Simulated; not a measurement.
# N4H8MnCl2, r2SCAN: a self-consistent calculation at fixed positions

Program: an electronic-structure code (development build), plane waves with its own PAW datasets. The cell is strained, with displaced atoms. It was generated, and needn't be a real material.

## Input

Lengths are in Å, energies in eV and positions fractional. Keys for the starting density, mixing and convergence are left out.

```yaml
crystal:
  lattice:
    - [4.601701, 3.90352, -0.075133]
    - [4.882141, -4.221422, 0.049662]
    - [1.209036, 0.024269, -4.174264]
  atoms:
    - { symbol: "N", position: [0.252948, 0.854342, 0.620688] }
    - { symbol: "N", position: [0.144021, 0.760929, 0.396088] }
    - { symbol: "N", position: [0.74509, 0.147382, 0.396102] }
    - { symbol: "N", position: [0.852439, 0.264539, 0.612409] }
    - { symbol: H, position: [0.325494, 0.981214, 0.493787] }
    - { symbol: H, position: [0.022638, 0.669227, 0.4842] }
    - { symbol: H, position: [0.666402, 0.001929, 0.538555] }
    - { symbol: H, position: [0.99448, 0.31281, 0.480465] }
    - { symbol: Mn, position: [0.006096, 0.992177, 0.008411] }
    - { symbol: Cl, position: [0.258508, 0.26535, 0.014972] }
    - { symbol: Cl, position: [0.718679, 0.723765, 0.997419] }
    - { symbol: H, position: [0.36761, 0.72395, 0.711241] }
    - { symbol: H, position: [0.265012, 0.641897, 0.309269] }
    - { symbol: H, position: [0.599433, 0.278833, 0.300467] }
    - { symbol: H, position: [0.717408, 0.382189, 0.689482] }
kpoints:
  mp_grid: { grid: [3, 3, 4], shift: [0.5, 0.5, 0.5] }
magnetization:
  spin_polarized: false
scf:
  occupations: { method: fermi_dirac }
  lower_state_search: "off"
hamiltonian:
  pseudopotentials: { kind: paw }
  xc: r2scan
basis:
  ecutwfc: 500
```

## Result

- Free energy: -7739.6771 eV per cell, -515.9785 eV per atom (its zero depends on the PAW datasets)
- Energy extrapolated to zero smearing: -7739.5477 eV per cell
- Valence electrons: 57
- k-points at the start of the run: 18
- Spin: not polarised

Electrons near each atom are the smooth valence density's integral over a sphere (radii in Å: N 1.02, H 0.66, Mn 1.40, Cl 1.28). The spheres may overlap, only waves up to 11 Å⁻¹ are summed, and the values aren't ionic charges.

| Atom | Electrons |
|---|---|
| N 1 | 5.31 |
| N 2 | 5.37 |
| N 3 | 5.01 |
| N 4 | 5.25 |
| H 5 | 1.00 |
| H 6 | 1.04 |
| H 7 | 0.78 |
| H 8 | 1.04 |
| Mn 9 | 14.08 |
| Cl 10 | 6.21 |
| Cl 11 | 6.19 |
| H 12 | 0.85 |
| H 13 | 0.93 |
| H 14 | 0.68 |
| H 15 | 0.86 |

Long-wave Fourier components of the smooth valence density, as its integral over the cell times exp(-iG·r), in electrons:

| h k l | d, Å | Re | Im |
|---|---|---|---|
| 0 1 0 | 6.284 | 16.9 | 0.71 |
| 1 0 0 | 5.838 | 16.6 | -0.74 |
| 1 1 0 | 4.542 | 16.6 | -1.39 |
| 0 0 1 | 4.170 | 6.12 | -0.56 |
| 1 -1 0 | 4.054 | 5.70 | -1.45 |
| 0 1 1 | 3.785 | 6.74 | -0.01 |
| 1 0 1 | 3.776 | 6.74 | -1.33 |
| 1 1 1 | 3.622 | 1.52 | -0.81 |
| 0 1 -1 | 3.229 | 6.16 | 1.14 |
| 0 2 0 | 3.142 | -6.22 | 1.76 |
| 1 0 -1 | 3.107 | 6.10 | 0.11 |
| 1 -1 1 | 2.953 | 26.4 | -1.59 |
| 2 0 0 | 2.919 | -5.01 | -2.07 |
| 1 2 0 | 2.908 | 13.4 | 1.65 |

This state isn't known to be the ground state.
